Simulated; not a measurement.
# Sb2ZnTe4, PBE0: a self-consistent calculation at fixed positions

Program: an electronic-structure code (development build), plane waves with its own PAW datasets. The cell is a known structure type with other elements put in, at an estimated volume. It was generated, and needn't be a real material.

## Input

Lengths are in Å, energies in eV and positions fractional. Keys for the starting density, mixing and convergence are left out.

```yaml
crystal:
  lattice:
    - [0.0, 6.252454, 0.0]
    - [6.252454, 0.0, 0.0]
    - [3.126227, 3.126227, -6.250411]
  atoms:
    - { symbol: Sb, position: [0.5, 0.5, 0.0] }
    - { symbol: Sb, position: [0.75, 0.25, 0.5] }
    - { symbol: Zn, position: [0.0, 0.0, 0.0] }
    - { symbol: Te, position: [0.375, 0.375, 0.75] }
    - { symbol: Te, position: [0.625, 0.125, 0.25] }
    - { symbol: Te, position: [0.875, 0.875, 0.75] }
    - { symbol: Te, position: [0.125, 0.625, 0.25] }
kpoints:
  mp_grid: { grid: [2, 2, 2], shift: [0, 0, 0] }
magnetization:
  spin_polarized: false
scf:
  occupations: { method: cold, width: 0.0665 }
hamiltonian:
  pseudopotentials: { kind: paw }
  xc: pbe0
basis:
  ecutwfc: 420
```

## Result

The hybrid ran on the mesh above. Its free energy and density were then corrected to a 3×3×3 mesh, by adding the change that a PBE run showed between the two meshes.

- Free energy: -44226.7272 eV per cell, -6318.1039 eV per atom (its zero depends on the PAW datasets)
- Valence electrons: 106
- k-points at the start of the run: 4
- Spin: not polarised

Electrons near each atom are the smooth valence density's integral over a sphere (radii in Å: Sb 1.40, Zn 1.40, Te 1.40). The spheres may overlap, only waves up to 11 Å⁻¹ are summed, and the values aren't ionic charges.

| Atom | Electrons |
|---|---|
| Sb 1 | 13.18 |
| Sb 2 | 13.19 |
| Zn 3 | 11.10 |
| Te 4 | 14.20 |
| Te 5 | 14.20 |
| Te 6 | 14.20 |
| Te 7 | 14.20 |

Long-wave Fourier components of the smooth valence density, as its integral over the cell times exp(-iG·r), in electrons:

| h k l | d, Å | Re | Im |
|---|---|---|---|
| 0 0 1 | 6.250 | 10.8 | 0.00 |
| 0 1 0 | 5.592 | -1.84 | -12.4 |
| 0 1 1 | 5.592 | -1.84 | 12.4 |
| 1 0 0 | 5.592 | -1.84 | 12.4 |
| 1 0 1 | 5.592 | -1.84 | -12.4 |
| 1 1 1 | 4.421 | 9.75 | 0.00 |
| 1 -1 0 | 4.421 | 9.75 | 0.00 |
| 1 1 0 | 3.610 | 29.3 | 43.4 |
| 1 1 2 | 3.610 | 29.3 | -43.4 |
| 1 -1 1 | 3.610 | 29.3 | 43.4 |
| 1 -1 -1 | 3.610 | 29.3 | -43.4 |
| 0 1 2 | 3.467 | -0.79 | -9.69 |
| 0 1 -1 | 3.467 | -0.79 | 9.69 |
| 1 0 2 | 3.467 | -0.79 | 9.69 |

This state isn't known to be the ground state.
